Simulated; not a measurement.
# Si2HoNi2, r2SCAN: a self-consistent calculation at fixed positions

Program: an electronic-structure code (development build), plane waves with its own PAW datasets. The cell is a known structure type with other elements put in, at an estimated volume. It was generated, and needn't be a real material.

## Input

Lengths are in Å, energies in eV and positions fractional. Keys for the starting density, mixing and convergence are left out.

```yaml
crystal:
  lattice:
    - [0.0, 3.89079656, 0.0]
    - [3.89079656, 0.0, 0.0]
    - [1.94539828, 1.94539828, -5.29961672]
  atoms:
    - { symbol: Si, position: [0.3861, 0.3861, 0.2278] }
    - { symbol: Si, position: [0.6139, 0.6139, 0.7722] }
    - { symbol: Ho, position: [0.0, 0.0, 0.0] }
    - { symbol: Ni, position: [0.75, 0.25, 0.5] }
    - { symbol: Ni, position: [0.25, 0.75, 0.5] }
kpoints:
  mp_grid: { grid: [5, 5, 4], shift: [0.0, 0.0, 0.0] }
magnetization:
  spin_polarized: false
scf:
  occupations: { method: fermi_dirac, width: 0.0175 }
hamiltonian:
  pseudopotentials: { kind: paw }
  xc: r2scan
basis:
  ecutwfc: 500
```

## Result

- Free energy: -24299.8440 eV per cell, -4859.9688 eV per atom (its zero depends on the PAW datasets)
- Energy extrapolated to zero smearing: -24299.8283 eV per cell
- Valence electrons: 65
- k-points at the start of the run: 51 (the crystal's symmetry wasn't imposed)
- Spin: not polarised

Electrons near each atom are the smooth valence density's integral over a sphere (radii in Å: Si 1.40, Ho 1.40, Ni 1.38). The spheres may overlap, only waves up to 11 Å⁻¹ are summed, and the values aren't ionic charges.

| Atom | Electrons |
|---|---|
| Si 1 | 3.56 |
| Si 2 | 3.56 |
| Ho 3 | 18.91 |
| Ni 4 | 17.74 |
| Ni 5 | 17.74 |

Long-wave Fourier components of the smooth valence density, as its integral over the cell times exp(-iG·r), in electrons:

| h k l | d, Å | Re | Im |
|---|---|---|---|
| 0 0 1 | 5.300 | -14.2 | 0.00 |
| 0 1 0 | 3.652 | 12.7 | 0.00 |
| 0 1 1 | 3.652 | 12.7 | 0.00 |
| 1 0 0 | 3.652 | 12.7 | 0.00 |
| 1 0 1 | 3.652 | 12.7 | 0.00 |
| 1 1 1 | 2.751 | -11.8 | 0.00 |
| 1 -1 0 | 2.751 | -11.8 | 0.00 |
| 0 0 2 | 2.650 | 36.5 | 0.00 |
| 0 1 2 | 2.616 | 12.9 | 0.00 |
| 0 1 -1 | 2.616 | 12.9 | 0.00 |
| 1 0 2 | 2.616 | 12.9 | 0.00 |
| 1 0 -1 | 2.616 | 12.9 | 0.00 |
| 1 1 0 | 2.442 | 35.9 | 0.00 |
| 1 1 2 | 2.442 | 35.9 | 0.00 |

This state isn't known to be the ground state.
